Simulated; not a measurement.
# SrIn2N2, r2SCAN: a self-consistent calculation at fixed positions

Program: an electronic-structure code (development build), plane waves with its own PAW datasets. The cell is a known structure type with other elements put in, then strained and with its atoms displaced. It was generated, and needn't be a real material.

## Input

Lengths are in Å, energies in eV and positions fractional. Keys for the starting density, mixing and convergence are left out.

```yaml
crystal:
  lattice:
    - [0.030732, 4.403051, -0.067395]
    - [4.360843, 0.030732, 0.041304]
    - [2.143116, 2.302835, -5.502876]
  atoms:
    - { symbol: Sr, position: [0.002167, 0.995151, 0.002733] }
    - { symbol: In, position: [0.392102, 0.400969, 0.223483] }
    - { symbol: In, position: [0.620215, 0.590932, 0.782957] }
    - { symbol: "N", position: [0.726675, 0.241422, 0.510974] }
    - { symbol: "N", position: [0.236022, 0.73961, 0.492897] }
kpoints:
  mp_grid: { grid: [5, 5, 4], shift: [0.0, 0.0, 0.5] }
magnetization:
  spin_polarized: false
scf:
  occupations: { method: fermi_dirac }
  lower_state_search: "off"
hamiltonian:
  pseudopotentials: { kind: paw }
  xc: r2scan
basis:
  ecutwfc: 500
```

## Result

- Free energy: -15543.3494 eV per cell, -3108.6699 eV per atom (its zero depends on the PAW datasets)
- Energy extrapolated to zero smearing: -15543.2955 eV per cell
- Valence electrons: 46
- k-points at the start of the run: 50
- Spin: not polarised

Electrons near each atom are the smooth valence density's integral over a sphere (radii in Å: Sr 1.40, In 1.40, N 1.02). The spheres may overlap, only waves up to 11 Å⁻¹ are summed, and the values aren't ionic charges.

| Atom | Electrons |
|---|---|
| Sr 1 | 8.02 |
| In 2 | 11.49 |
| In 3 | 11.49 |
| N 4 | 4.35 |
| N 5 | 4.36 |

Long-wave Fourier components of the smooth valence density, as its integral over the cell times exp(-iG·r), in electrons:

| h k l | d, Å | Re | Im |
|---|---|---|---|
| 0 0 1 | 5.487 | 2.29 | -0.10 |
| 1 0 1 | 4.130 | -8.85 | 0.65 |
| 0 1 0 | 4.079 | -9.43 | -0.21 |
| 1 0 0 | 4.042 | -8.24 | 0.42 |
| 0 1 1 | 4.025 | -6.61 | 0.03 |
| 1 1 1 | 3.120 | 13.4 | -1.67 |
| 1 -1 0 | 3.075 | 13.0 | -1.59 |
| 1 0 2 | 2.857 | 11.4 | -0.66 |
| 0 1 -1 | 2.829 | 9.43 | 0.43 |
| 0 1 2 | 2.776 | 11.2 | -0.15 |
| 1 0 -1 | 2.771 | 11.6 | -0.02 |
| 0 0 2 | 2.744 | -2.49 | 0.23 |
| 1 -1 1 | 2.724 | 14.4 | -0.34 |
| 1 1 2 | 2.722 | 11.8 | 0.75 |

This state isn't known to be the ground state.
